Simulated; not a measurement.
# TiS6, r2SCAN: a self-consistent calculation at fixed positions

Program: an electronic-structure code (development build), plane waves with its own PAW datasets. The system is an isolated atom, molecule or cluster in a periodic box.

## Input

Lengths are in Å, energies in eV and positions fractional. Keys for the starting density, mixing and convergence are left out.

```yaml
crystal:
  lattice:
    - [12.178213, 0.0, 0.0]
    - [0.0, 11.732044, 0.0]
    - [0.0, 0.0, 11.918652]
  atoms:
    - { symbol: Ti, position: [0.500011426, 0.497231358, 0.498821426] }
    - { symbol: S, position: [0.484422812, 0.635071516, 0.640785129] }
    - { symbol: S, position: [0.380068142, 0.380427464, 0.59723035] }
    - { symbol: S, position: [0.511496853, 0.364928484, 0.359214871] }
    - { symbol: S, position: [0.617007688, 0.616409331, 0.40058934] }
    - { symbol: S, position: [0.648441273, 0.418203471, 0.589907148] }
    - { symbol: S, position: [0.351558727, 0.581271801, 0.409745585] }
kpoints:
  mp_grid: { grid: [1, 1, 1], shift: [0.0, 0.0, 0.0] }
magnetization:
  spin_polarized: false
scf:
  occupations: { method: fermi_dirac }
  lower_state_search: "off"
hamiltonian:
  pseudopotentials: { kind: paw }
  xc: r2scan
basis:
  ecutwfc: 500
```

## Result

- Free energy: -7932.9984 eV per cell, -1133.2855 eV per atom (its zero depends on the PAW datasets)
- Energy extrapolated to zero smearing: -7932.7655 eV per cell
- Valence electrons: 48
- k-points at the start of the run: 1
- Spin: not polarised

Electrons near each atom are the smooth valence density's integral over a sphere (radii in Å: Ti 1.40, S 1.32). The spheres may overlap, only waves up to 11 Å⁻¹ are summed, and the values aren't ionic charges.

| Atom | Electrons |
|---|---|
| Ti 1 | 11.48 |
| S 2 | 4.93 |
| S 3 | 4.95 |
| S 4 | 4.98 |
| S 5 | 4.95 |
| S 6 | 4.96 |
| S 7 | 4.95 |

Long-wave Fourier components of the smooth valence density, as its integral over the cell times exp(-iG·r), in electrons:

| h k l | d, Å | Re | Im |
|---|---|---|---|
| 1 0 0 | 12.178 | -38.0 | -0.22 |
| 0 0 1 | 11.919 | -37.5 | -0.15 |
| 0 1 0 | 11.732 | -37.2 | -0.30 |
| 1 0 1 | 8.518 | 30.0 | 0.34 |
| 1 0 -1 | 8.518 | 29.4 | -0.01 |
| 1 1 0 | 8.449 | 29.5 | 0.32 |
| 1 -1 0 | 8.449 | 29.5 | -0.12 |
| 0 1 1 | 8.361 | 30.6 | 0.48 |
| 0 1 -1 | 8.361 | 29.1 | 0.13 |
| 1 1 1 | 6.893 | -22.0 | -0.43 |
| 1 1 -1 | 6.893 | -25.6 | -0.18 |
| 1 -1 1 | 6.893 | -24.8 | -0.07 |
| 1 -1 -1 | 6.893 | -22.9 | 0.38 |
| 2 0 0 | 6.089 | 17.9 | 0.26 |

This state isn't known to be the ground state.
